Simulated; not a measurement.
# Pt4Ca2, r2SCAN: a self-consistent calculation at fixed positions

Program: an electronic-structure code (development build), plane waves with its own PAW datasets. The cell is a known structure type with other elements put in, then strained and with its atoms displaced. It was generated, and needn't be a real material.

## Input

Lengths are in Å, energies in eV and positions fractional. Keys for the starting density, mixing and convergence are left out.

```yaml
crystal:
  lattice:
    - [-0.093158, 3.861523, 3.792607]
    - [3.91073, -0.12939, 3.828839]
    - [3.850105, 3.837129, -0.068764]
  atoms:
    - { symbol: Pt, position: [0.435365, 0.54617, 0.495308] }
    - { symbol: Pt, position: [0.052407, 0.505895, 0.4558] }
    - { symbol: Pt, position: [0.551144, 0.46005, 0.97274] }
    - { symbol: Pt, position: [0.496912, 0.99039, 0.467713] }
    - { symbol: Ca, position: [0.146177, 0.135549, 0.07552] }
    - { symbol: Ca, position: [0.879151, 0.902776, 0.862611] }
kpoints:
  mp_grid: { grid: [4, 4, 4], shift: [0.5, 0.5, 0.5] }
magnetization:
  spin_polarized: false
scf:
  occupations: { method: fermi_dirac }
  lower_state_search: "off"
hamiltonian:
  pseudopotentials: { kind: paw }
  xc: r2scan
basis:
  ecutwfc: 500
```

## Result

- Free energy: -53794.9736 eV per cell, -8965.8289 eV per atom (its zero depends on the PAW datasets)
- Energy extrapolated to zero smearing: -53794.9103 eV per cell
- Valence electrons: 92
- k-points at the start of the run: 32
- Spin: not polarised

Electrons near each atom are the smooth valence density's integral over a sphere (radii in Å: Pt 1.40, Ca 1.40). The spheres may overlap, only waves up to 11 Å⁻¹ are summed, and the values aren't ionic charges.

| Atom | Electrons |
|---|---|
| Pt 1 | 17.27 |
| Pt 2 | 17.19 |
| Pt 3 | 17.04 |
| Pt 4 | 17.06 |
| Ca 5 | 8.48 |
| Ca 6 | 8.47 |

Long-wave Fourier components of the smooth valence density, as its integral over the cell times exp(-iG·r), in electrons:

| h k l | d, Å | Re | Im |
|---|---|---|---|
| 0 1 0 | 4.583 | -16.8 | 0.59 |
| 1 0 0 | 4.526 | -17.7 | -6.79 |
| 0 0 1 | 4.492 | -16.6 | -2.54 |
| 1 1 1 | 4.386 | 18.8 | 2.16 |
| 0 1 1 | 3.925 | 3.06 | -9.08 |
| 1 0 1 | 3.911 | -0.56 | 11.3 |
| 1 1 0 | 3.844 | 0.81 | 4.25 |
| 1 -1 0 | 2.826 | 6.82 | 4.81 |
| 0 1 -1 | 2.780 | 8.85 | -8.90 |
| 1 0 -1 | 2.759 | 11.8 | 9.59 |
| 1 2 1 | 2.734 | -9.88 | 1.03 |
| 1 1 2 | 2.717 | -8.84 | -3.90 |
| 2 1 1 | 2.705 | -11.6 | 1.29 |
| 1 -1 1 | 2.397 | 24.5 | -6.14 |

This state isn't known to be the ground state.
